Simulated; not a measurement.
# K4Cl4, a composed functional: a self-consistent calculation at fixed positions

Program: an electronic-structure code (development build), plane waves with its own PAW datasets. The cell is strained, with displaced atoms. It was generated, and needn't be a real material.

## Input

Lengths are in Å, energies in eV and positions fractional. Keys for the starting density, mixing and convergence are left out.

```yaml
crystal:
  lattice:
    - [-3.273356, 0.023819, 3.209236]
    - [2.995287, -5.952627, 2.88353]
    - [3.292799, 6.297776, 3.276316]
  atoms:
    - { symbol: K, position: [0.03236, 0.004758, 0.998314] }
    - { symbol: K, position: [0.894507, 0.512553, 0.464742] }
    - { symbol: K, position: [0.537442, 0.99065, 0.501133] }
    - { symbol: K, position: [0.545652, 0.484839, 0.023258] }
    - { symbol: Cl, position: [0.008958, 0.291119, 0.786077] }
    - { symbol: Cl, position: [0.125437, 0.779274, 0.236438] }
    - { symbol: Cl, position: [0.573117, 0.255306, 0.288456] }
    - { symbol: Cl, position: [0.419499, 0.749235, 0.782598] }
kpoints:
  mp_grid: { grid: [2, 2, 1], shift: [0, 0, 0] }
magnetization:
  spin_polarized: false
scf:
  occupations: { method: fermi_dirac }
hamiltonian:
  pseudopotentials: { kind: paw }
  xc: { preset: r2scan0, exx: 0.068 }
basis:
  ecutwfc: 500
```

## Result

The hybrid ran on the mesh above. Its free energy and density were then corrected to a 4×3×3 mesh, by adding the change that an r2SCAN run showed between the two meshes.

- Free energy: -10519.9782 eV per cell, -1314.9973 eV per atom (its zero depends on the PAW datasets)
- Valence electrons: 64
- k-points at the start of the run: 4
- Spin: not polarised

Electrons near each atom are the smooth valence density's integral over a sphere (radii in Å: K 1.40, Cl 1.28). The spheres may overlap, only waves up to 11 Å⁻¹ are summed, and the values aren't ionic charges.

| Atom | Electrons |
|---|---|
| K 1 | 7.87 |
| K 2 | 7.95 |
| K 3 | 7.84 |
| K 4 | 7.85 |
| Cl 5 | 6.24 |
| Cl 6 | 6.26 |
| Cl 7 | 6.32 |
| Cl 8 | 6.24 |

Long-wave Fourier components of the smooth valence density, as its integral over the cell times exp(-iG·r), in electrons:

| h k l | d, Å | Re | Im |
|---|---|---|---|
| 0 0 1 | 7.414 | 1.93 | -2.74 |
| 0 1 0 | 6.877 | -0.66 | 0.21 |
| 0 1 -1 | 6.111 | -0.14 | -0.36 |
| 1 0 0 | 4.583 | -1.44 | 1.81 |
| 0 1 1 | 4.390 | -0.38 | 0.29 |
| 1 0 -1 | 3.917 | 0.68 | -7.15 |
| 1 0 1 | 3.880 | 5.28 | -4.74 |
| 1 -1 0 | 3.855 | -6.66 | -5.09 |
| 0 1 -2 | 3.812 | -1.51 | 0.97 |
| 1 1 0 | 3.774 | 7.82 | -6.56 |
| 0 0 2 | 3.707 | 5.95 | 6.09 |
| 1 -1 1 | 3.688 | 3.48 | 3.07 |
| 1 1 -1 | 3.646 | 8.31 | 1.91 |
| 0 2 -1 | 3.589 | -0.72 | 3.18 |

This state isn't known to be the ground state.
